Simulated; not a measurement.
# NZnLi, a composed functional: a self-consistent calculation at fixed positions

Program: an electronic-structure code (development build), plane waves with its own PAW datasets. The cell matches entry 1528616 of the Crystallography Open Database, at 1.039 times its volume per atom.

## Input

Lengths are in Å, energies in eV and positions fractional. Keys for the starting density, mixing and convergence are left out.

```yaml
crystal:
  lattice:
    - [0.0, 2.469944, 2.469944]
    - [2.469944, 0.0, 2.469944]
    - [2.469944, 2.469944, 0.0]
  atoms:
    - { symbol: "N", position: [0.0, 0.0, 0.0] }
    - { symbol: Zn, position: [0.75, 0.75, 0.75] }
    - { symbol: Li, position: [0.25, 0.25, 0.25] }
kpoints:
  mp_grid: { grid: [6, 6, 6], shift: [0.0, 0.0, 0.0] }
magnetization:
  spin_polarized: false
scf:
  occupations: { method: fermi_dirac, width: 0.0196 }
  lower_state_search: "off"
hamiltonian:
  pseudopotentials: { kind: paw }
  xc: { exchange: r2scan, correlation: pbesol }
basis:
  ecutwfc: 500
```

## Result

- Free energy: -3923.3704 eV per cell, -1307.7901 eV per atom (its zero depends on the PAW datasets)
- Energy extrapolated to zero smearing: -3923.3704 eV per cell
- Valence electrons: 20
- k-points at the start of the run: 16
- Spin: not polarised

Electrons near each atom are the smooth valence density's integral over a sphere (radii in Å: N 1.02, Zn 1.40, Li 1.40). The spheres may overlap, only waves up to 11 Å⁻¹ are summed, and the values aren't ionic charges.

| Atom | Electrons |
|---|---|
| N 1 | 4.85 |
| Zn 2 | 11.52 |
| Li 3 | 3.62 |

Long-wave Fourier components of the smooth valence density, as its integral over the cell times exp(-iG·r), in electrons:

| h k l | d, Å | Re | Im |
|---|---|---|---|
| 0 0 1 | 2.852 | 3.38 | 6.38 |
| 0 1 0 | 2.852 | 3.38 | 6.38 |
| 1 0 0 | 2.852 | 3.38 | 6.38 |
| 1 1 1 | 2.852 | 3.38 | -6.38 |
| 0 1 1 | 2.470 | -6.37 | 0.00 |
| 1 0 1 | 2.470 | -6.37 | 0.00 |
| 1 1 0 | 2.470 | -6.37 | 0.00 |
| 0 1 -1 | 1.746 | 8.58 | 0.00 |
| 1 0 -1 | 1.746 | 8.58 | 0.00 |
| 1 1 2 | 1.746 | 8.58 | 0.00 |
| 1 -1 0 | 1.746 | 8.58 | 0.00 |
| 1 2 1 | 1.746 | 8.58 | 0.00 |
| 2 1 1 | 1.746 | 8.58 | 0.00 |
| 0 1 2 | 1.489 | 0.92 | -3.65 |

This state isn't known to be the ground state.
